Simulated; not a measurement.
# Au2Rb2Se2, B3LYP5: a self-consistent calculation at fixed positions

Program: an electronic-structure code (development build), plane waves with its own PAW datasets. The cell is strained, with displaced atoms. It was generated, and needn't be a real material.

## Input

Lengths are in Å, energies in eV and positions fractional. Keys for the starting density, mixing and convergence are left out.

```yaml
crystal:
  lattice:
    - [3.596876, 4.292227, 0.073426]
    - [3.499406, -4.212889, -0.092371]
    - [0.018838, -0.134198, -6.946799]
  atoms:
    - { symbol: Au, position: [0.003244, 0.997621, 0.990409] }
    - { symbol: Au, position: [0.006223, 0.994538, 0.510902] }
    - { symbol: Rb, position: [0.368202, 0.623523, 0.75801] }
    - { symbol: Rb, position: [0.630555, 0.373559, 0.241726] }
    - { symbol: Se, position: [0.78615, 0.198779, 0.747063] }
    - { symbol: Se, position: [0.196502, 0.785202, 0.254795] }
kpoints:
  mp_grid: { grid: [2, 2, 2], shift: [0, 0, 0] }
magnetization:
  spin_polarized: false
scf:
  occupations: { method: fermi_dirac }
hamiltonian:
  pseudopotentials: { kind: paw }
  xc: b3lyp5
basis:
  ecutwfc: 420
```

## Result

The hybrid ran on the mesh above. Its free energy and density were then corrected to a 3×4×3 mesh, by adding the change that a BLYP run showed between the two meshes.

- Free energy: -43816.3769 eV per cell, -7302.7295 eV per atom (its zero depends on the PAW datasets)
- Valence electrons: 88
- k-points at the start of the run: 8
- Spin: not polarised

Electrons near each atom are the smooth valence density's integral over a sphere (radii in Å: Au 1.40, Rb 1.40, Se 1.40). The spheres may overlap, only waves up to 11 Å⁻¹ are summed, and the values aren't ionic charges.

| Atom | Electrons |
|---|---|
| Au 1 | 17.90 |
| Au 2 | 17.84 |
| Rb 3 | 7.45 |
| Rb 4 | 7.45 |
| Se 5 | 15.15 |
| Se 6 | 15.10 |

Long-wave Fourier components of the smooth valence density, as the integral over the cell of the density times exp(-iG·r), in electrons:

| h k l | d, Å | Re | Im |
|---|---|---|---|
| 0 0 1 | 6.943 | 0.04 | 2.21 |
| 1 0 0 | 5.509 | 31.3 | -0.58 |
| 0 1 0 | 5.386 | 30.5 | 1.10 |
| 1 0 -1 | 4.359 | 16.0 | -0.15 |
| 0 1 1 | 4.317 | 16.4 | 2.65 |
| 1 0 1 | 4.273 | -17.1 | 0.99 |
| 1 -1 0 | 4.249 | 6.65 | -1.70 |
| 0 1 -1 | 4.197 | -17.4 | -3.53 |
| 1 -1 -1 | 3.689 | 23.6 | -1.16 |
| 1 -1 1 | 3.563 | -22.0 | 2.29 |
| 1 1 0 | 3.547 | 60.2 | 2.48 |
| 0 0 2 | 3.471 | -7.63 | 0.05 |
| 1 1 1 | 3.167 | -0.19 | 1.54 |
| 1 1 -1 | 3.151 | 0.04 | -1.65 |

This state isn't known to be the ground state.
